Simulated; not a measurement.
# NaGeSe4Li2, r2SCAN: a self-consistent calculation at fixed positions

Program: an electronic-structure code (development build), plane waves with its own PAW datasets. The cell is disordered. It was generated, and needn't be a real material.

## Input

Lengths are in Å, energies in eV and positions fractional. Keys for the starting density, mixing and convergence are left out.

```yaml
crystal:
  lattice:
    - [5.290568, -0.770542, 0.01809]
    - [-0.135276, 5.787274, 0.103864]
    - [-0.579206, -1.10398, 5.85223]
  atoms:
    - { symbol: Na, position: [0.388243, 0.830402, 0.271316] }
    - { symbol: Ge, position: [0.862442, 0.624822, 0.361728] }
    - { symbol: Se, position: [0.259448, 0.030098, 0.788663] }
    - { symbol: Se, position: [0.16096, 0.543785, 0.734231] }
    - { symbol: Se, position: [0.822085, 0.197555, 0.889579] }
    - { symbol: Se, position: [0.521523, 0.326544, 0.538736] }
    - { symbol: Li, position: [0.944721, 0.147777, 0.339594] }
    - { symbol: Li, position: [0.732259, 0.676085, 0.909364] }
kpoints:
  mp_grid: { grid: [4, 3, 3], shift: [0.0, 0.0, 0.0] }
magnetization:
  spin_polarized: false
scf:
  occupations: { method: cold, width: 0.018 }
  lower_state_search: "off"
hamiltonian:
  pseudopotentials: { kind: paw }
  xc: r2scan
basis:
  ecutwfc: 500
```

## Result

- Free energy: -28114.9688 eV per cell, -3514.3711 eV per atom (its zero depends on the PAW datasets)
- Energy extrapolated to zero smearing: -28114.9689 eV per cell
- Valence electrons: 93
- k-points at the start of the run: 19
- Spin: not polarised

Electrons near each atom are the smooth valence density's integral over a sphere (radii in Å: Na 1.40, Ge 1.40, Se 1.40, Li 1.40). The spheres may overlap, only waves up to 11 Å⁻¹ are summed, and the values aren't ionic charges.

| Atom | Electrons |
|---|---|
| Na 1 | 8.23 |
| Ge 2 | 12.65 |
| Se 3 | 14.86 |
| Se 4 | 14.91 |
| Se 5 | 14.85 |
| Se 6 | 14.97 |
| Li 7 | 2.43 |
| Li 8 | 2.47 |

Long-wave Fourier components of the smooth valence density, as its integral over the cell times exp(-iG·r), in electrons:

| h k l | d, Å | Re | Im |
|---|---|---|---|
| 0 0 1 | 5.875 | -9.20 | 22.4 |
| 0 1 0 | 5.617 | -6.21 | -8.89 |
| 1 0 0 | 5.247 | 2.66 | -3.97 |
| 0 1 -1 | 4.479 | -2.91 | -5.01 |
| 1 -1 0 | 4.235 | -16.2 | -14.6 |
| 1 0 -1 | 4.114 | -5.99 | -3.11 |
| 0 1 1 | 3.740 | 34.2 | -0.63 |
| 1 0 1 | 3.739 | 26.1 | 6.25 |
| 1 -1 1 | 3.533 | -10.4 | 13.2 |
| 1 1 0 | 3.529 | 3.44 | -1.63 |
| 1 -1 -1 | 3.346 | -4.78 | 23.1 |
| 1 1 -1 | 3.293 | 15.1 | -20.0 |
| 0 0 2 | 2.937 | -16.4 | 22.8 |
| 0 1 -2 | 2.818 | -4.06 | -23.2 |

This state isn't known to be the ground state.
